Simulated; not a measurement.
# Rh2EuSi2, a composed functional: a self-consistent calculation at fixed positions

Program: an electronic-structure code (development build), plane waves with its own PAW datasets. The cell is a known structure type with other elements put in, then strained and with its atoms displaced. It was generated, and needn't be a real material.

## Input

Lengths are in Å, energies in eV and positions fractional. Keys for the starting density, mixing and convergence are left out.

```yaml
crystal:
  lattice:
    - [-0.063867, 4.325168, 0.035098]
    - [4.132521, -0.063867, 0.029583]
    - [1.999965, 2.089883, -4.86614]
  atoms:
    - { symbol: Rh, position: [0.770603, 0.237218, 0.512218] }
    - { symbol: Rh, position: [0.228505, 0.758774, 0.490911] }
    - { symbol: Eu, position: [0.026301, 0.981604, 0.012941] }
    - { symbol: Si, position: [0.386706, 0.418038, 0.229269] }
    - { symbol: Si, position: [0.630427, 0.633592, 0.752399] }
kpoints:
  mp_grid: { grid: [5, 5, 4], shift: [0.5, 0.0, 0.5] }
magnetization:
  spin_polarized: false
scf:
  occupations: { method: fermi_dirac }
  lower_state_search: "off"
hamiltonian:
  pseudopotentials: { kind: paw }
  xc: { exchange: { pbe: 0.24, slater: 0.76 }, correlation: pbesol }
basis:
  ecutwfc: 420
```

## Result

- Free energy: -22340.3960 eV per cell, -4468.0792 eV per atom (its zero depends on the PAW datasets)
- Energy extrapolated to zero smearing: -22339.9506 eV per cell
- Valence electrons: 59
- k-points at the start of the run: 50
- Spin: not polarised

Electrons near each atom are the smooth valence density's integral over a sphere (radii in Å: Rh 1.40, Eu 1.40, Si 1.40). The spheres may overlap, only waves up to 11 Å⁻¹ are summed, and the values aren't ionic charges.

| Atom | Electrons |
|---|---|
| Rh 1 | 16.40 |
| Rh 2 | 16.41 |
| Eu 3 | 14.74 |
| Si 4 | 3.68 |
| Si 5 | 3.77 |

Long-wave Fourier components of the smooth valence density, as its integral over the cell times exp(-iG·r), in electrons:

| h k l | d, Å | Re | Im |
|---|---|---|---|
| 0 0 1 | 4.898 | -14.6 | -0.78 |
| 1 0 0 | 3.980 | 12.3 | -1.81 |
| 1 0 1 | 3.931 | 3.47 | -2.87 |
| 0 1 0 | 3.826 | 10.4 | 1.84 |
| 0 1 1 | 3.787 | 9.08 | 0.67 |
| 1 -1 0 | 3.033 | -9.72 | -2.22 |
| 1 1 1 | 2.942 | -9.57 | -1.70 |
| 1 0 -1 | 2.627 | 7.98 | -0.81 |
| 1 0 2 | 2.585 | 13.4 | -2.70 |
| 1 -1 -1 | 2.580 | 26.3 | -1.65 |
| 0 1 -1 | 2.580 | 6.21 | 1.40 |
| 1 -1 1 | 2.577 | 25.6 | -3.22 |
| 1 1 0 | 2.547 | 26.4 | -0.12 |
| 0 1 2 | 2.544 | 7.59 | -0.42 |

This state isn't known to be the ground state.
